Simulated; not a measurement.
# In3GeO7, a composed functional: a self-consistent calculation at fixed positions

Program: an electronic-structure code (development build), plane waves with its own PAW datasets. The cell is a known structure type with other elements put in, at an estimated volume. It was generated, and needn't be a real material.

## Input

Lengths are in Å, energies in eV and positions fractional. Keys for the starting density, mixing and convergence are left out.

```yaml
crystal:
  lattice:
    - [4.238465, 2.447075, 2.410663]
    - [-4.238465, 2.447075, 2.410663]
    - [0.0, -4.894161, 2.410663]
  atoms:
    - { symbol: In, position: [0.54154, 0.15132, 0.54154] }
    - { symbol: In, position: [0.54154, 0.54154, 0.15132] }
    - { symbol: In, position: [0.15132, 0.54154, 0.54154] }
    - { symbol: Ge, position: [0.0, 0.0, 0.0] }
    - { symbol: O, position: [0.234, 0.234, 0.234] }
    - { symbol: O, position: [0.3898, 0.7683, 0.3898] }
    - { symbol: O, position: [0.3898, 0.3898, 0.7683] }
    - { symbol: O, position: [0.7683, 0.3898, 0.3898] }
    - { symbol: O, position: [0.8332, 0.1523, 0.8332] }
    - { symbol: O, position: [0.8332, 0.8332, 0.1523] }
    - { symbol: O, position: [0.1523, 0.8332, 0.8332] }
kpoints:
  mp_grid: { grid: [4, 4, 4], shift: [0.5, 0.5, 0.5] }
magnetization:
  spin_polarized: false
scf:
  occupations: { method: fermi_dirac, width: 0.0126 }
  lower_state_search: "off"
hamiltonian:
  pseudopotentials: { kind: paw }
  xc:
    exchange: { pbe: { weight: 1.0, kappa: 1.229, mu: 0.2189 } }
    correlation: pbe
basis:
  ecutwfc: 420
```

## Result

- Free energy: -25083.4946 eV per cell, -2280.3177 eV per atom (its zero depends on the PAW datasets)
- Energy extrapolated to zero smearing: -25083.4907 eV per cell
- Valence electrons: 95
- k-points at the start of the run: 10
- Spin: not polarised

Electrons near each atom are the smooth valence density's integral over a sphere (radii in Å: In 1.40, Ge 1.40, O 0.95). The spheres may overlap, only waves up to 11 Å⁻¹ are summed, and the values aren't ionic charges.

| Atom | Electrons |
|---|---|
| In 1 | 11.92 |
| In 2 | 11.92 |
| In 3 | 11.92 |
| Ge 4 | 16.66 |
| O 5 | 5.82 |
| O 6 | 5.77 |
| O 7 | 5.77 |
| O 8 | 5.77 |
| O 9 | 5.87 |
| O 10 | 5.87 |
| O 11 | 5.87 |

Long-wave Fourier components of the smooth valence density, as its integral over the cell times exp(-iG·r), in electrons:

| h k l | d, Å | Re | Im |
|---|---|---|---|
| 0 1 0 | 5.152 | -0.73 | -5.05 |
| 1 0 0 | 5.152 | -0.73 | -5.05 |
| 0 0 1 | 5.152 | -0.73 | -5.05 |
| 0 1 -1 | 4.239 | 9.70 | 0.00 |
| 1 -1 0 | 4.239 | 9.70 | 0.00 |
| 1 0 -1 | 4.239 | 9.70 | 0.00 |
| 1 1 -1 | 3.273 | 33.6 | -12.7 |
| 1 -1 1 | 3.273 | 33.6 | -12.7 |
| 1 -1 -1 | 3.273 | 33.6 | 12.7 |
| 1 1 0 | 3.244 | 19.7 | 11.7 |
| 0 1 1 | 3.244 | 19.7 | 11.7 |
| 1 0 1 | 3.244 | 19.7 | 11.7 |
| 0 2 -1 | 2.591 | 6.54 | 3.98 |
| 1 -2 0 | 2.591 | 6.54 | -3.98 |

This state isn't known to be the ground state.
